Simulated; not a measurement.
# Tl2Au2Ba2, a composed functional: a self-consistent calculation at fixed positions

Program: an electronic-structure code (development build), plane waves with its own PAW datasets. The cell is a known structure type with other elements put in, at an estimated volume. It was generated, and needn't be a real material.

## Input

Lengths are in Å, energies in eV and positions fractional. Keys for the starting density, mixing and convergence are left out.

```yaml
crystal:
  lattice:
    - [2.424539, 4.199425, 0.0]
    - [-2.424539, 4.199425, 0.0]
    - [0.0, 0.0, 9.171169]
  atoms:
    - { symbol: Tl, position: [0.3333, 0.3334, 0.75] }
    - { symbol: Tl, position: [0.6666, 0.6667, 0.25] }
    - { symbol: Au, position: [0.0, 0.0, 0.0] }
    - { symbol: Au, position: [0.0, 0.0, 0.5] }
    - { symbol: Ba, position: [0.3333, 0.3334, 0.25] }
    - { symbol: Ba, position: [0.6666, 0.6667, 0.75] }
kpoints:
  mp_grid: { grid: [4, 4, 2], shift: [0.0, 0.0, 0.0] }
magnetization:
  spin_polarized: false
scf:
  occupations: { method: fermi_dirac }
  lower_state_search: "off"
hamiltonian:
  pseudopotentials: { kind: paw }
  xc: { exchange: rpbe, correlation: none }
basis:
  ecutwfc: 420
```

## Result

- Free energy: -60459.0203 eV per cell, -10076.5034 eV per atom (its zero depends on the PAW datasets)
- Energy extrapolated to zero smearing: -60458.9751 eV per cell
- Valence electrons: 84
- k-points at the start of the run: 14
- Spin: not polarised

Electrons near each atom are the smooth valence density's integral over a sphere (radii in Å: Tl 1.40, Au 1.40, Ba 1.40). The spheres may overlap, only waves up to 11 Å⁻¹ are summed, and the values aren't ionic charges.

| Atom | Electrons |
|---|---|
| Tl 1 | 11.48 |
| Tl 2 | 11.48 |
| Au 3 | 17.72 |
| Au 4 | 17.72 |
| Ba 5 | 7.56 |
| Ba 6 | 7.56 |

Long-wave Fourier components of the smooth valence density, as its integral over the cell times exp(-iG·r), in electrons:

| h k l | d, Å | Re | Im |
|---|---|---|---|
| 0 0 2 | 4.586 | -0.50 | 0.00 |
| 1 1 0 | 4.199 | 14.9 | 0.00 |
| 0 1 0 | 4.199 | 14.9 | 0.00 |
| 1 0 0 | 4.199 | 14.9 | 0.00 |
| 1 1 1 | 3.818 | -6.39 | 0.00 |
| 1 1 -1 | 3.818 | 6.39 | 0.00 |
| 0 1 1 | 3.818 | 6.39 | 0.00 |
| 0 1 -1 | 3.818 | -6.39 | 0.00 |
| 1 0 1 | 3.818 | 6.39 | 0.00 |
| 1 0 -1 | 3.818 | -6.39 | 0.00 |
| 1 1 2 | 3.097 | 34.8 | 0.00 |
| 1 1 -2 | 3.097 | 34.8 | 0.00 |
| 0 1 2 | 3.097 | 34.8 | 0.00 |
| 0 1 -2 | 3.097 | 34.8 | 0.00 |

This state isn't known to be the ground state.
